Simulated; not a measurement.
# Ru2Pd2Si4, r2SCAN: a self-consistent calculation at fixed positions

Program: an electronic-structure code (development build), plane waves with its own PAW datasets. The cell is a known structure type with other elements put in, at an estimated volume. It was generated, and needn't be a real material.

## Input

Lengths are in Å, energies in eV and positions fractional. Keys for the starting density, mixing and convergence are left out.

```yaml
crystal:
  lattice:
    - [3.9599024, 0.0, 0.0]
    - [1.9799512, -7.71940784, 0.0]
    - [0.0, 0.0, -3.91372775]
  atoms:
    - { symbol: Ru, position: [0.107, 0.786, 0.75] }
    - { symbol: Ru, position: [0.893, 0.214, 0.25] }
    - { symbol: Pd, position: [0.316, 0.368, 0.75] }
    - { symbol: Pd, position: [0.684, 0.632, 0.25] }
    - { symbol: Si, position: [0.749, 0.502, 0.75] }
    - { symbol: Si, position: [0.251, 0.498, 0.25] }
    - { symbol: Si, position: [0.457, 0.086, 0.75] }
    - { symbol: Si, position: [0.543, 0.914, 0.25] }
kpoints:
  mp_grid: { grid: [5, 3, 5], shift: [0.5, 0.5, 0.0] }
magnetization:
  spin_polarized: false
scf:
  occupations: { method: fermi_dirac }
  lower_state_search: "off"
hamiltonian:
  pseudopotentials: { kind: paw }
  xc: r2scan
basis:
  ecutwfc: 500
```

## Result

- Free energy: -28304.6444 eV per cell, -3538.0805 eV per atom (its zero depends on the PAW datasets)
- Energy extrapolated to zero smearing: -28304.5583 eV per cell
- Valence electrons: 84
- k-points at the start of the run: 24
- Spin: not polarised

Electrons near each atom are the smooth valence density's integral over a sphere (radii in Å: Ru 1.40, Pd 1.40, Si 1.40). The spheres may overlap, only waves up to 11 Å⁻¹ are summed, and the values aren't ionic charges.

| Atom | Electrons |
|---|---|
| Ru 1 | 14.84 |
| Ru 2 | 14.84 |
| Pd 3 | 18.29 |
| Pd 4 | 18.29 |
| Si 5 | 4.43 |
| Si 6 | 4.43 |
| Si 7 | 3.65 |
| Si 8 | 3.65 |

Long-wave Fourier components of the smooth valence density, as its integral over the cell times exp(-iG·r), in electrons:

| h k l | d, Å | Re | Im |
|---|---|---|---|
| 0 1 0 | 7.719 | -16.9 | 0.00 |
| 0 2 0 | 3.860 | -18.1 | 0.00 |
| 1 0 0 | 3.836 | 3.75 | 0.00 |
| 1 1 0 | 3.836 | 3.75 | 0.00 |
| 0 1 1 | 3.491 | -0.77 | 0.00 |
| 0 1 -1 | 3.491 | 0.77 | 0.00 |
| 1 2 0 | 3.138 | 12.5 | 0.00 |
| 1 -1 0 | 3.138 | 12.5 | 0.00 |
| 0 2 1 | 2.748 | -27.8 | 0.00 |
| 0 2 -1 | 2.748 | 27.8 | 0.00 |
| 1 0 1 | 2.739 | 29.6 | 0.00 |
| 1 0 -1 | 2.739 | -29.6 | 0.00 |
| 1 1 1 | 2.739 | -29.6 | 0.00 |
| 1 1 -1 | 2.739 | 29.6 | 0.00 |

This state isn't known to be the ground state.
